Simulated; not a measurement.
# Co2Cu4O6, r2SCAN: a self-consistent calculation at fixed positions

Program: an electronic-structure code (development build), plane waves with its own PAW datasets. The cell is disordered. It was generated, and needn't be a real material.

## Input

Lengths are in Å, energies in eV and positions fractional. Keys for the starting density, mixing and convergence are left out.

```yaml
crystal:
  lattice:
    - [4.993615, 0.507717, -0.03544]
    - [-0.049838, 4.941747, 0.602048]
    - [0.473796, -0.394805, 5.356169]
  atoms:
    - { symbol: Co, position: [0.705859, 0.080484, 0.242094] }
    - { symbol: Co, position: [0.924471, 0.840777, 0.619751] }
    - { symbol: Cu, position: [0.380515, 0.491224, 0.374708] }
    - { symbol: Cu, position: [0.953266, 0.336791, 0.637065] }
    - { symbol: Cu, position: [0.137313, 0.822914, 0.051439] }
    - { symbol: Cu, position: [0.412411, 0.98407, 0.646825] }
    - { symbol: O, position: [0.675926, 0.463557, 0.033461] }
    - { symbol: O, position: [0.027234, 0.40913, 0.022975] }
    - { symbol: O, position: [0.657046, 0.809843, 0.950448] }
    - { symbol: O, position: [0.793207, 0.608654, 0.331507] }
    - { symbol: O, position: [0.330344, 0.20323, 0.995525] }
    - { symbol: O, position: [0.110332, 0.186544, 0.272463] }
kpoints:
  mp_grid: { grid: [4, 4, 4], shift: [0.5, 0.0, 0.0] }
magnetization:
  spin_polarized: false
scf:
  occupations: { method: gaussian, width: 0.0398 }
  lower_state_search: "off"
hamiltonian:
  pseudopotentials: { kind: paw }
  xc: r2scan
basis:
  ecutwfc: 500
```

## Result

- Free energy: -40172.8221 eV per cell, -3347.7352 eV per atom (its zero depends on the PAW datasets)
- Energy extrapolated to zero smearing: -40172.8176 eV per cell
- Valence electrons: 146
- k-points at the start of the run: 32
- Spin: not polarised

Electrons near each atom are the smooth valence density's integral over a sphere (radii in Å: Co 1.39, Cu 1.40, O 0.95). The spheres may overlap, only waves up to 11 Å⁻¹ are summed, and the values aren't ionic charges.

| Atom | Electrons |
|---|---|
| Co 1 | 16.39 |
| Co 2 | 16.49 |
| Cu 3 | 18.29 |
| Cu 4 | 18.39 |
| Cu 5 | 18.35 |
| Cu 6 | 18.37 |
| O 7 | 5.43 |
| O 8 | 5.46 |
| O 9 | 5.46 |
| O 10 | 5.47 |
| O 11 | 5.47 |
| O 12 | 5.49 |

Long-wave Fourier components of the smooth valence density, as the integral over the cell of the density times exp(-iG·r), in electrons:

| h k l | d, Å | Re | Im |
|---|---|---|---|
| 0 0 1 | 5.373 | -10.2 | -5.75 |
| 1 0 0 | 4.987 | 12.4 | -1.86 |
| 0 1 0 | 4.955 | 11.6 | 1.13 |
| 1 0 1 | 3.788 | 4.88 | 7.29 |
| 0 1 1 | 3.718 | -0.44 | 20.1 |
| 1 1 0 | 3.678 | -2.05 | 4.59 |
| 0 1 -1 | 3.571 | 9.91 | -3.59 |
| 1 0 -1 | 3.535 | 2.12 | -16.1 |
| 1 -1 0 | 3.372 | -7.69 | -1.06 |
| 1 1 1 | 3.156 | 30.8 | -24.1 |
| 1 1 -1 | 2.926 | -15.4 | 21.4 |
| 1 -1 1 | 2.881 | 5.24 | -28.3 |
| 1 -1 -1 | 2.832 | -14.7 | -3.32 |
| 0 0 2 | 2.686 | 3.02 | -29.8 |

This state isn't known to be the ground state. Spin polarisation was switched off, and a magnetic state may lie much lower.
